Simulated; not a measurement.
# N2Tl2Si2, r2SCAN: a self-consistent calculation at fixed positions

Program: an electronic-structure code (development build), plane waves with its own PAW datasets. The cell is a known structure type with other elements put in, at an estimated volume. It was generated, and needn't be a real material.

## Input

Lengths are in Å, energies in eV and positions fractional. Keys for the starting density, mixing and convergence are left out.

```yaml
crystal:
  lattice:
    - [3.363023, 0.0, 0.0]
    - [0.0, 3.363023, 0.0]
    - [0.0, 0.0, 8.479678]
  atoms:
    - { symbol: "N", position: [0.75, 0.75, 0.73063] }
    - { symbol: "N", position: [0.25, 0.25, 0.26937] }
    - { symbol: Tl, position: [0.25, 0.25, 0.9146] }
    - { symbol: Tl, position: [0.75, 0.75, 0.0854] }
    - { symbol: Si, position: [0.75, 0.75, 0.4152] }
    - { symbol: Si, position: [0.25, 0.25, 0.5848] }
kpoints:
  mp_grid: { grid: [5, 5, 2], shift: [0.0, 0.0, 0.0] }
magnetization:
  spin_polarized: false
scf:
  occupations: { method: fermi_dirac }
  lower_state_search: "off"
hamiltonian:
  pseudopotentials: { kind: paw }
  xc: r2scan
basis:
  ecutwfc: 500
```

## Result

- Free energy: -24954.5054 eV per cell, -4159.0842 eV per atom (its zero depends on the PAW datasets)
- Energy extrapolated to zero smearing: -24954.4243 eV per cell
- Valence electrons: 44
- k-points at the start of the run: 12
- Spin: not polarised

Electrons near each atom are the smooth valence density's integral over a sphere (radii in Å: N 1.02, Tl 1.40, Si 1.40). The spheres may overlap, only waves up to 11 Å⁻¹ are summed, and the values aren't ionic charges.

| Atom | Electrons |
|---|---|
| N 1 | 4.41 |
| N 2 | 4.41 |
| Tl 3 | 11.47 |
| Tl 4 | 11.47 |
| Si 5 | 2.86 |
| Si 6 | 2.86 |

Long-wave Fourier components of the smooth valence density, as its integral over the cell times exp(-iG·r), in electrons:

| h k l | d, Å | Re | Im |
|---|---|---|---|
| 0 0 1 | 8.480 | 13.3 | 0.00 |
| 0 0 2 | 4.240 | 2.63 | 0.00 |
| 0 1 1 | 3.126 | 1.52 | 0.00 |
| 0 1 -1 | 3.126 | -1.52 | 0.00 |
| 1 0 1 | 3.126 | 1.52 | 0.00 |
| 1 0 -1 | 3.126 | -1.52 | 0.00 |
| 0 0 3 | 2.827 | 1.87 | 0.00 |
| 0 1 2 | 2.635 | 10.8 | 0.00 |
| 0 1 -2 | 2.635 | -10.8 | 0.00 |
| 1 0 2 | 2.635 | 10.8 | 0.00 |
| 1 0 -2 | 2.635 | -10.8 | 0.00 |
| 1 1 0 | 2.378 | -16.1 | 0.00 |
| 1 -1 0 | 2.378 | 16.1 | 0.00 |
| 1 1 1 | 2.290 | -7.35 | 0.00 |

This state isn't known to be the ground state.
